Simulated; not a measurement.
# O6Ba2P2, PBE: a self-consistent calculation at fixed positions

Program: an electronic-structure code (development build), plane waves with its own PAW datasets. The cell is a known structure type with other elements put in, then strained and with its atoms displaced. It was generated, and needn't be a real material.

## Input

Lengths are in Å, energies in eV and positions fractional. Keys for the starting density, mixing and convergence are left out.

```yaml
crystal:
  lattice:
    - [0.032502, 4.036844, 4.048654]
    - [0.03167, -4.033192, 4.045032]
    - [4.032629, -0.001407, -4.053576]
  atoms:
    - { symbol: O, position: [0.746156, 0.24028, 0.015992] }
    - { symbol: O, position: [0.259093, 0.722185, 0.976672] }
    - { symbol: Ba, position: [0.309021, 0.300479, 0.04064] }
    - { symbol: Ba, position: [0.721491, 0.704915, 0.995059] }
    - { symbol: P, position: [0.465253, 0.926461, 0.450256] }
    - { symbol: P, position: [0.010084, 0.481405, 0.468482] }
    - { symbol: O, position: [0.194266, 0.222803, 0.434411] }
    - { symbol: O, position: [0.80379, 0.79215, 0.554639] }
    - { symbol: O, position: [0.296909, 0.668911, 0.50329] }
    - { symbol: O, position: [0.758288, 0.333235, 0.511639] }
kpoints:
  mp_grid: { grid: [4, 4, 5], shift: [0.0, 0.5, 0.5] }
magnetization:
  spin_polarized: false
scf:
  occupations: { method: fermi_dirac }
  lower_state_search: "off"
hamiltonian:
  pseudopotentials: { kind: paw }
  xc: pbe
basis:
  ecutwfc: 420
```

## Result

- Free energy: -16816.8439 eV per cell, -1681.6844 eV per atom (its zero depends on the PAW datasets)
- Energy extrapolated to zero smearing: -16816.8387 eV per cell
- Valence electrons: 66
- k-points at the start of the run: 40
- Spin: not polarised

Electrons near each atom are the smooth valence density's integral over a sphere (radii in Å: O 0.95, Ba 1.40, P 1.39). The spheres may overlap, only waves up to 11 Å⁻¹ are summed, and the values aren't ionic charges.

| Atom | Electrons |
|---|---|
| O 1 | 5.65 |
| O 2 | 5.64 |
| Ba 3 | 7.51 |
| Ba 4 | 7.46 |
| P 5 | 4.46 |
| P 6 | 5.80 |
| O 7 | 5.66 |
| O 8 | 5.57 |
| O 9 | 5.72 |
| O 10 | 5.64 |

Long-wave Fourier components of the smooth valence density, as its integral over the cell times exp(-iG·r), in electrons:

| h k l | d, Å | Re | Im |
|---|---|---|---|
| 1 0 0 | 4.687 | -1.38 | -0.10 |
| 0 1 0 | 4.683 | -7.48 | 0.64 |
| 1 0 -1 | 4.667 | -1.30 | 0.24 |
| 0 1 -1 | 4.664 | 5.56 | -0.61 |
| 0 0 1 | 4.065 | -3.95 | -2.09 |
| 1 1 -1 | 4.047 | 5.98 | 1.92 |
| 1 -1 0 | 4.035 | -2.36 | 3.48 |
| 1 1 0 | 2.877 | 1.53 | -0.67 |
| 1 -1 1 | 2.864 | -0.42 | -2.25 |
| 1 -1 -1 | 2.863 | -1.42 | -0.63 |
| 1 1 -2 | 2.859 | -0.40 | 0.41 |
| 2 0 -1 | 2.859 | -0.51 | -1.51 |
| 0 2 -1 | 2.856 | -3.32 | -4.05 |
| 1 0 1 | 2.453 | -5.42 | 0.33 |

This state isn't known to be the ground state.
